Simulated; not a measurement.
# CoF3Cs, r2SCAN: a self-consistent calculation at fixed positions

Program: an electronic-structure code (development build), plane waves with its own PAW datasets. The cell is a known structure type with other elements put in, at an estimated volume. It was generated, and needn't be a real material.

## Input

Lengths are in Å, energies in eV and positions fractional. Keys for the starting density, mixing and convergence are left out.

```yaml
crystal:
  lattice:
    - [4.20723139, 0.0, 0.0]
    - [0.0, 4.20723139, 0.0]
    - [0.0, 0.0, 4.20723139]
  atoms:
    - { symbol: Co, position: [0.0, 0.0, 0.0], spin: -0.26 }
    - { symbol: F, position: [0.5, 0.0, 0.0], spin: 0.6 }
    - { symbol: F, position: [0.0, 0.5, 0.0], spin: 0.6 }
    - { symbol: F, position: [0.0, 0.0, 0.5], spin: 0.6 }
    - { symbol: Cs, position: [0.5, 0.5, 0.5], spin: 0.6 }
kpoints:
  mp_grid: { grid: [4, 4, 4], shift: [0.0, 0.0, 0.0] }
magnetization:
  spin_polarized: true
scf:
  occupations: { method: fermi_dirac }
hamiltonian:
  pseudopotentials: { kind: paw }
  xc: r2scan
basis:
  ecutwfc: 500
```

## Result

- Free energy: -13250.7080 eV per cell, -2650.1416 eV per atom (its zero depends on the PAW datasets)
- Valence electrons: 47
- Spin: collinear
- Total spin moment of the cell: about -3.0 μB

Electrons near each atom are the smooth valence density's integral over a sphere (radii in Å: Co 1.39, F 0.96, Cs 1.40). The spheres may overlap, only waves up to 11 Å⁻¹ are summed, and the values aren't ionic charges. The spin moments are the program's own, from other spheres that don't overlap.

| Atom | Electrons | Spin moment, μB |
|---|---|---|
| Co 1 | 16.15 | -2.66 |
| F 2 | 6.74 | -0.06 |
| F 3 | 6.74 | -0.06 |
| F 4 | 6.74 | -0.06 |
| Cs 5 | 6.77 | 0.00 |

Long-wave Fourier components of the smooth valence density, as the integral over the cell of the density times exp(-iG·r), in electrons:

| h k l | d, Å | Re | Im |
|---|---|---|---|
| 0 0 1 | 4.207 | 15.3 | 0.00 |
| 0 1 0 | 4.207 | 15.3 | 0.00 |
| 1 0 0 | 4.207 | 15.3 | 0.00 |
| 0 1 1 | 2.975 | 9.79 | 0.00 |
| 0 1 -1 | 2.975 | 9.74 | 0.00 |
| 1 0 1 | 2.975 | 9.79 | 0.00 |
| 1 0 -1 | 2.975 | 9.74 | 0.00 |
| 1 1 0 | 2.975 | 9.79 | 0.00 |
| 1 -1 0 | 2.975 | 9.74 | 0.00 |
| 1 1 1 | 2.429 | -5.04 | 0.00 |
| 1 1 -1 | 2.429 | -5.06 | 0.00 |
| 1 -1 1 | 2.429 | -5.06 | 0.00 |
| 1 -1 -1 | 2.429 | -5.06 | 0.00 |
| 0 0 2 | 2.104 | 23.6 | 0.00 |

This state isn't known to be the ground state.
